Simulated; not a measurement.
# Cs2Co2Cl6, PBE with spin-orbit coupling: a self-consistent calculation at fixed positions

Program: an electronic-structure code (development build), plane waves with its own PAW datasets. The cell is strained, with displaced atoms. It was generated, and needn't be a real material.

## Input

Lengths are in Å, energies in eV and positions fractional. Keys for the starting density, mixing and convergence are left out.

```yaml
crystal:
  lattice:
    - [7.125873, -0.076348, 0.031224]
    - [-3.629056, 6.392396, -0.040276]
    - [0.02615, -0.023851, 6.025533]
  atoms:
    - { symbol: Cs, position: [0.329912, 0.660247, 0.755376] }
    - { symbol: Cs, position: [0.667571, 0.330008, 0.257329] }
    - { symbol: Co, position: [0.977409, 0.992063, 0.995888] }
    - { symbol: Co, position: [0.992676, 0.996787, 0.512653] }
    - { symbol: Cl, position: [0.169648, 0.844195, 0.249299] }
    - { symbol: Cl, position: [0.30588, 0.153817, 0.750201] }
    - { symbol: Cl, position: [0.152177, 0.300939, 0.242093] }
    - { symbol: Cl, position: [0.863555, 0.169295, 0.741512] }
    - { symbol: Cl, position: [0.696488, 0.846182, 0.245104] }
    - { symbol: Cl, position: [0.831284, 0.685436, 0.752283] }
kpoints:
  mp_grid: { grid: [3, 3, 3], shift: [0.0, 0.5, 0.0] }
magnetization:
  noncollinear: true
  spin_orbit: true
scf:
  occupations: { method: fermi_dirac }
hamiltonian:
  pseudopotentials: { kind: paw_fr }
  xc: pbe
basis:
  ecutwfc: 420
```

## Result

- Free energy: -28090.2547 eV per cell, -2809.0255 eV per atom (its zero depends on the PAW datasets)
- Energy extrapolated to zero smearing: -28090.0688 eV per cell
- Valence electrons: 94
- k-points at the start of the run: 14
- Spin: spinor wavefunctions, with every site's spin moment under 0.01 μB

Electrons near each atom are the smooth valence density's integral over a sphere (radii in Å: Cs 1.40, Co 1.39, Cl 1.28). The spheres may overlap, only waves up to 11 Å⁻¹ are summed, and the values aren't ionic charges.

| Atom | Electrons |
|---|---|
| Cs 1 | 6.68 |
| Cs 2 | 6.68 |
| Co 3 | 16.36 |
| Co 4 | 16.32 |
| Cl 5 | 6.17 |
| Cl 6 | 6.20 |
| Cl 7 | 6.20 |
| Cl 8 | 6.23 |
| Cl 9 | 6.23 |
| Cl 10 | 6.21 |

Long-wave Fourier components of the smooth valence density, as its integral over the cell times exp(-iG·r), in electrons:

| h k l | d, Å | Re | Im |
|---|---|---|---|
| 0 1 0 | 6.353 | 33.3 | 0.45 |
| 1 -1 0 | 6.271 | 33.8 | 2.26 |
| 1 0 0 | 6.159 | 33.7 | 2.44 |
| 0 0 1 | 6.025 | 0.25 | 1.59 |
| 0 1 -1 | 4.389 | 1.27 | 0.53 |
| 1 -1 1 | 4.370 | -1.47 | 3.67 |
| 0 1 1 | 4.355 | -1.43 | 1.47 |
| 1 -1 -1 | 4.320 | 2.23 | -1.05 |
| 1 0 1 | 4.315 | 1.37 | 2.69 |
| 1 0 -1 | 4.299 | -1.55 | -1.09 |
| 1 -2 0 | 3.675 | 27.0 | 0.62 |
| 1 1 0 | 3.607 | 26.5 | 1.81 |
| 2 -1 0 | 3.562 | 26.4 | 6.07 |
| 0 2 0 | 3.176 | 10.6 | 1.38 |

A later search on this cell and these settings reached a state 153 meV per atom lower, so the state above isn't the ground state.
